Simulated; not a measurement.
# Sn2Ba2Zn2, PBE: a self-consistent calculation at fixed positions

Program: an electronic-structure code (development build), plane waves with its own PAW datasets. The cell is strained, with displaced atoms. It was generated, and needn't be a real material.

## Input

Lengths are in Å, energies in eV and positions fractional. Keys for the starting density, mixing and convergence are left out.

```yaml
crystal:
  lattice:
    - [2.412112, 4.177901, 0.007527]
    - [-2.405893, 4.174311, -0.000857]
    - [0.017561, 0.008066, 10.094333]
  atoms:
    - { symbol: Sn, position: [0.284808, 0.353815, 0.247782] }
    - { symbol: Sn, position: [0.666292, 0.684029, 0.782352] }
    - { symbol: Ba, position: [0.953092, 0.093807, 0.991473] }
    - { symbol: Ba, position: [0.998414, 0.976501, 0.5136] }
    - { symbol: Zn, position: [0.339225, 0.345037, 0.770566] }
    - { symbol: Zn, position: [0.686511, 0.679859, 0.242956] }
kpoints:
  mp_grid: { grid: [4, 4, 2], shift: [0.0, 0.0, 0.0] }
magnetization:
  spin_polarized: false
scf:
  occupations: { method: fermi_dirac }
  lower_state_search: "off"
hamiltonian:
  pseudopotentials: { kind: paw }
  xc: pbe
basis:
  ecutwfc: 420
```

## Result

- Free energy: -30588.0958 eV per cell, -5098.0160 eV per atom (its zero depends on the PAW datasets)
- Energy extrapolated to zero smearing: -30588.0626 eV per cell
- Valence electrons: 72
- k-points at the start of the run: 20
- Spin: not polarised

Electrons near each atom are the smooth valence density's integral over a sphere (radii in Å: Sn 1.40, Ba 1.40, Zn 1.40). The spheres may overlap, only waves up to 11 Å⁻¹ are summed, and the values aren't ionic charges.

| Atom | Electrons |
|---|---|
| Sn 1 | 12.29 |
| Sn 2 | 12.31 |
| Ba 3 | 7.36 |
| Ba 4 | 7.31 |
| Zn 5 | 11.15 |
| Zn 6 | 11.16 |

Long-wave Fourier components of the smooth valence density, as the integral over the cell of the density times exp(-iG·r), in electrons:

| h k l | d, Å | Re | Im |
|---|---|---|---|
| 0 0 1 | 10.094 | 4.92 | 0.87 |
| 0 0 2 | 5.047 | -29.4 | 5.53 |
| 1 1 0 | 4.176 | -12.8 | 0.49 |
| 1 0 0 | 4.176 | -5.89 | 1.22 |
| 0 1 0 | 4.171 | -10.3 | -0.22 |
| 1 0 1 | 3.864 | -3.48 | -1.03 |
| 1 1 1 | 3.861 | -2.41 | 0.94 |
| 0 1 -1 | 3.858 | -2.21 | -3.87 |
| 1 1 -1 | 3.857 | -1.88 | -6.80 |
| 1 0 -1 | 3.854 | -0.58 | 5.74 |
| 0 1 1 | 3.852 | -2.78 | -0.88 |
| 0 0 3 | 3.365 | -9.90 | 3.88 |
| 1 0 2 | 3.224 | 20.5 | -0.98 |
| 1 1 2 | 3.220 | 27.4 | -4.45 |

This state isn't known to be the ground state.
